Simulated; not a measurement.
# Zn2Ca6I6O, PBEsol: a self-consistent calculation at fixed positions

Program: an electronic-structure code (development build), plane waves with its own PAW datasets. The cell is a known structure type with other elements put in, at an estimated volume. It was generated, and needn't be a real material.

## Input

Lengths are in Å, energies in eV and positions fractional. Keys for the starting density, mixing and convergence are left out.

```yaml
crystal:
  lattice:
    - [5.481429, 3.164706, 3.778044]
    - [-5.481429, 3.164706, 3.778044]
    - [0.0, -6.329401, 3.778044]
  atoms:
    - { symbol: Zn, position: [0.37701, 0.37701, 0.37701] }
    - { symbol: Zn, position: [0.62299, 0.62299, 0.62299] }
    - { symbol: Ca, position: [0.2045, 0.35709, 0.89291] }
    - { symbol: Ca, position: [0.89291, 0.2045, 0.35709] }
    - { symbol: Ca, position: [0.35709, 0.89291, 0.2045] }
    - { symbol: Ca, position: [0.7955, 0.64291, 0.10709] }
    - { symbol: Ca, position: [0.10709, 0.7955, 0.64291] }
    - { symbol: Ca, position: [0.64291, 0.10709, 0.7955] }
    - { symbol: I, position: [0.5355, 0.2818, 0.1568] }
    - { symbol: I, position: [0.1568, 0.5355, 0.2818] }
    - { symbol: I, position: [0.2818, 0.1568, 0.5355] }
    - { symbol: I, position: [0.4645, 0.7182, 0.8432] }
    - { symbol: I, position: [0.8432, 0.4645, 0.7182] }
    - { symbol: I, position: [0.7182, 0.8432, 0.4645] }
    - { symbol: O, position: [0.0, 0.0, 0.0] }
kpoints:
  mp_grid: { grid: [3, 3, 3], shift: [0.0, 0.0, 0.0] }
magnetization:
  spin_polarized: false
scf:
  occupations: { method: fermi_dirac }
  lower_state_search: "off"
hamiltonian:
  pseudopotentials: { kind: paw }
  xc: pbesol
basis:
  ecutwfc: 420
```

## Result

- Free energy: -62477.7475 eV per cell, -4165.1832 eV per atom (its zero depends on the PAW datasets)
- Energy extrapolated to zero smearing: -62477.5664 eV per cell
- Valence electrons: 192
- k-points at the start of the run: 6
- Spin: not polarised

Electrons near each atom are the smooth valence density's integral over a sphere (radii in Å: Zn 1.40, Ca 1.40, I 1.40, O 0.95). The spheres may overlap, only waves up to 11 Å⁻¹ are summed, and the values aren't ionic charges.

| Atom | Electrons |
|---|---|
| Zn 1 | 12.48 |
| Zn 2 | 12.48 |
| Ca 3 | 8.51 |
| Ca 4 | 8.51 |
| Ca 5 | 8.51 |
| Ca 6 | 8.51 |
| Ca 7 | 8.51 |
| Ca 8 | 8.51 |
| I 9 | 15.37 |
| I 10 | 15.37 |
| I 11 | 15.37 |
| I 12 | 15.37 |
| I 13 | 15.37 |
| I 14 | 15.37 |
| O 15 | 5.33 |

Long-wave Fourier components of the smooth valence density, as its integral over the cell times exp(-iG·r), in electrons:

| h k l | d, Å | Re | Im |
|---|---|---|---|
| 1 0 0 | 7.278 | -21.4 | 0.00 |
| 0 1 0 | 7.278 | -21.4 | 0.00 |
| 0 0 1 | 7.278 | -21.4 | 0.00 |
| 0 1 -1 | 5.481 | 13.4 | 0.00 |
| 1 0 -1 | 5.481 | 13.4 | 0.00 |
| 1 -1 0 | 5.481 | 13.4 | 0.00 |
| 0 1 1 | 4.866 | -19.0 | 0.00 |
| 1 0 1 | 4.866 | -19.0 | 0.00 |
| 1 1 0 | 4.866 | -19.0 | 0.00 |
| 1 1 -1 | 4.378 | -17.3 | 0.00 |
| 1 -1 1 | 4.378 | -17.3 | 0.00 |
| 1 -1 -1 | 4.378 | -17.3 | 0.00 |
| 1 1 1 | 3.778 | 50.3 | 0.00 |
| 2 0 0 | 3.639 | -14.7 | 0.00 |

This state isn't known to be the ground state.
